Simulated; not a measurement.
# F6AgTi, PBE: a self-consistent calculation at fixed positions

Program: an electronic-structure code (development build), plane waves with its own PAW datasets. The cell is a known structure type with other elements put in, then strained and with its atoms displaced. It was generated, and needn't be a real material.

## Input

Lengths are in Å, energies in eV and positions fractional. Keys for the starting density, mixing and convergence are left out.

```yaml
crystal:
  lattice:
    - [5.24633, 0.013397, -0.005591]
    - [-2.611563, 4.501515, 0.007496]
    - [-2.624232, 1.500829, 4.651811]
  atoms:
    - { symbol: F, position: [0.366856, 0.955909, 0.202866] }
    - { symbol: F, position: [0.027432, 0.206451, 0.202032] }
    - { symbol: F, position: [0.786183, 0.63468, 0.203621] }
    - { symbol: F, position: [0.624339, 0.050333, 0.790302] }
    - { symbol: F, position: [0.960914, 0.789676, 0.783232] }
    - { symbol: F, position: [0.204295, 0.382729, 0.780489] }
    - { symbol: Ag, position: [0.009047, 0.000248, 0.997814] }
    - { symbol: Ti, position: [0.505328, 0.506047, 0.491935] }
kpoints:
  mp_grid: { grid: [4, 4, 4], shift: [0.5, 0.0, 0.0] }
magnetization:
  spin_polarized: false
scf:
  occupations: { method: fermi_dirac }
  lower_state_search: "off"
hamiltonian:
  pseudopotentials: { kind: paw }
  xc: pbe
basis:
  ecutwfc: 420
```

## Result

- Free energy: -14932.9939 eV per cell, -1866.6242 eV per atom (its zero depends on the PAW datasets)
- Energy extrapolated to zero smearing: -14932.8545 eV per cell
- Valence electrons: 73
- k-points at the start of the run: 32
- Spin: not polarised

Electrons near each atom are the smooth valence density's integral over a sphere (radii in Å: F 0.96, Ag 1.40, Ti 1.40). The spheres may overlap, only waves up to 11 Å⁻¹ are summed, and the values aren't ionic charges.

| Atom | Electrons |
|---|---|
| F 1 | 6.81 |
| F 2 | 6.73 |
| F 3 | 6.76 |
| F 4 | 6.72 |
| F 5 | 6.74 |
| F 6 | 6.74 |
| Ag 7 | 20.33 |
| Ti 8 | 10.16 |

Long-wave Fourier components of the smooth valence density, as the integral over the cell of the density times exp(-iG·r), in electrons:

| h k l | d, Å | Re | Im |
|---|---|---|---|
| 0 0 1 | 4.647 | 16.0 | 0.15 |
| 1 0 0 | 4.320 | 13.0 | -0.23 |
| 1 -1 -1 | 4.307 | 11.7 | 0.09 |
| 0 1 0 | 4.287 | 12.6 | 0.58 |
| 1 0 -1 | 3.808 | 23.2 | -1.49 |
| 1 -1 0 | 3.790 | 23.4 | -0.58 |
| 0 1 1 | 3.789 | 24.6 | -0.36 |
| 1 -1 -2 | 2.765 | 19.5 | -0.98 |
| 1 0 1 | 2.765 | 20.0 | 0.03 |
| 0 1 -1 | 2.755 | 19.6 | -0.19 |
| 2 -1 -1 | 2.623 | 2.46 | -2.50 |
| 1 1 0 | 2.614 | 4.84 | -0.92 |
| 1 -2 -1 | 2.602 | 3.86 | -0.96 |
| 1 0 -2 | 2.378 | -0.07 | 0.63 |

This state isn't known to be the ground state.
